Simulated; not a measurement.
# HgSe, a composed functional: a self-consistent calculation at fixed positions

Program: an electronic-structure code (development build), plane waves with its own PAW datasets. The cell is a known structure type with other elements put in, then strained and with its atoms displaced. It was generated, and needn't be a real material.

## Input

Lengths are in Å, energies in eV and positions fractional. Keys for the starting density, mixing and convergence are left out.

```yaml
crystal:
  lattice:
    - [-0.003565, 3.082059, 3.081783]
    - [3.112986, -0.025815, 3.104033]
    - [3.070298, 3.061621, 0.016873]
  atoms:
    - { symbol: Hg, position: [0.015245, 0.993972, 0.979512] }
    - { symbol: Se, position: [0.499255, 0.469496, 0.507443] }
kpoints:
  mp_grid: { grid: [5, 5, 5], shift: [0.5, 0.0, 0.5] }
magnetization:
  spin_polarized: false
scf:
  occupations: { method: cold, width: 0.0632 }
  lower_state_search: "off"
hamiltonian:
  pseudopotentials: { kind: paw }
  xc:
    exchange: { pbe: { weight: 1.0, kappa: 0.744, mu: 0.2103 } }
    correlation: pbesol
basis:
  ecutwfc: 420
```

## Result

- Free energy: -19282.0908 eV per cell, -9641.0454 eV per atom (its zero depends on the PAW datasets)
- Energy extrapolated to zero smearing: -19282.0907 eV per cell
- Valence electrons: 36
- k-points at the start of the run: 63
- Spin: not polarised

Electrons near each atom are the smooth valence density's integral over a sphere (radii in Å: Hg 1.40, Se 1.40). The spheres may overlap, only waves up to 11 Å⁻¹ are summed, and the values aren't ionic charges.

| Atom | Electrons |
|---|---|
| Hg 1 | 18.36 |
| Se 2 | 14.74 |

Long-wave Fourier components of the smooth valence density, as its integral over the cell times exp(-iG·r), in electrons:

| h k l | d, Å | Re | Im |
|---|---|---|---|
| 0 1 0 | 3.600 | 2.37 | -1.76 |
| 1 0 0 | 3.566 | 2.07 | -1.41 |
| 1 1 1 | 3.560 | 2.23 | -0.79 |
| 0 0 1 | 3.534 | 2.02 | 2.37 |
| 0 1 1 | 3.093 | 23.5 | 3.71 |
| 1 0 1 | 3.084 | 23.7 | -0.04 |
| 1 1 0 | 3.084 | 23.5 | 1.41 |
| 1 -1 0 | 2.201 | 17.2 | -2.77 |
| 1 2 1 | 2.198 | 16.9 | 3.81 |
| 0 1 -1 | 2.183 | 17.0 | 1.18 |
| 2 1 1 | 2.179 | 17.2 | 1.07 |
| 1 0 -1 | 2.170 | 17.0 | -1.53 |
| 1 1 2 | 2.168 | 17.0 | 2.61 |
| 0 2 1 | 1.879 | 0.02 | -0.99 |

This state isn't known to be the ground state.
